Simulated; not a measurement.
# Nb2Pb, LDA with spin-orbit coupling: a self-consistent calculation at fixed positions

Program: an electronic-structure code (development build), plane waves with its own PAW datasets. The cell is a known structure type with other elements put in, then strained and with its atoms displaced. It was generated, and needn't be a real material.

## Input

Lengths are in Å, energies in eV and positions fractional. Keys for the starting density, mixing and convergence are left out.

```yaml
crystal:
  lattice:
    - [3.618927, -0.022389, -0.183557]
    - [-1.828853, 3.039284, 0.115999]
    - [-0.292329, 0.044541, 5.901783]
  atoms:
    - { symbol: Nb, position: [0.332351, 0.671957, 0.239155], spin: 1, spin_axis: [-0.04947, 0.00754, 0.99875] }
    - { symbol: Nb, position: [0.650326, 0.322903, 0.738116], spin: 1, spin_axis: [-0.04947, 0.00754, 0.99875] }
    - { symbol: Pb, position: [0.01985, 0.022121, 0.010489] }
kpoints:
  mp_grid: { grid: [6, 6, 3], shift: [0.0, 0.5, 0.0] }
magnetization:
  noncollinear: true
  spin_orbit: true
scf:
  occupations: { method: fermi_dirac }
hamiltonian:
  pseudopotentials: { kind: paw_fr }
  xc: lda
basis:
  ecutwfc: 420
```

## Result

- Free energy: -20520.1619 eV per cell, -6840.0540 eV per atom (its zero depends on the PAW datasets)
- Energy extrapolated to zero smearing: -20520.1182 eV per cell
- Valence electrons: 40
- k-points at the start of the run: 108
- Spin: spinor wavefunctions, with every site's spin moment under 0.01 μB

Electrons near each atom are the smooth valence density's integral over a sphere (radii in Å: Nb 1.40, Pb 1.40). The spheres may overlap, only waves up to 11 Å⁻¹ are summed, and the values aren't ionic charges.

| Atom | Electrons |
|---|---|
| Nb 1 | 11.60 |
| Nb 2 | 11.29 |
| Pb 3 | 13.14 |

Long-wave Fourier components of the smooth valence density, as its integral over the cell times exp(-iG·r), in electrons:

| h k l | d, Å | Re | Im |
|---|---|---|---|
| 0 0 1 | 5.879 | 11.5 | -0.79 |
| 1 -1 0 | 3.114 | 0.73 | -0.12 |
| 1 0 0 | 3.082 | 0.19 | -1.41 |
| 0 1 0 | 3.028 | 1.30 | -1.12 |
| 0 0 2 | 2.939 | -5.76 | -2.85 |
| 1 -1 -1 | 2.865 | -3.94 | 0.93 |
| 1 0 -1 | 2.822 | 17.5 | -0.62 |
| 0 1 1 | 2.708 | 17.0 | -0.42 |
| 0 1 -1 | 2.676 | -3.86 | 0.08 |
| 1 -1 1 | 2.651 | 16.3 | 0.77 |
| 1 0 1 | 2.646 | -3.31 | -2.46 |
| 1 -1 -2 | 2.245 | 9.54 | 0.28 |
| 1 0 -2 | 2.215 | 9.97 | -0.36 |
| 0 1 2 | 2.125 | 8.33 | -0.65 |

This state isn't known to be the ground state.
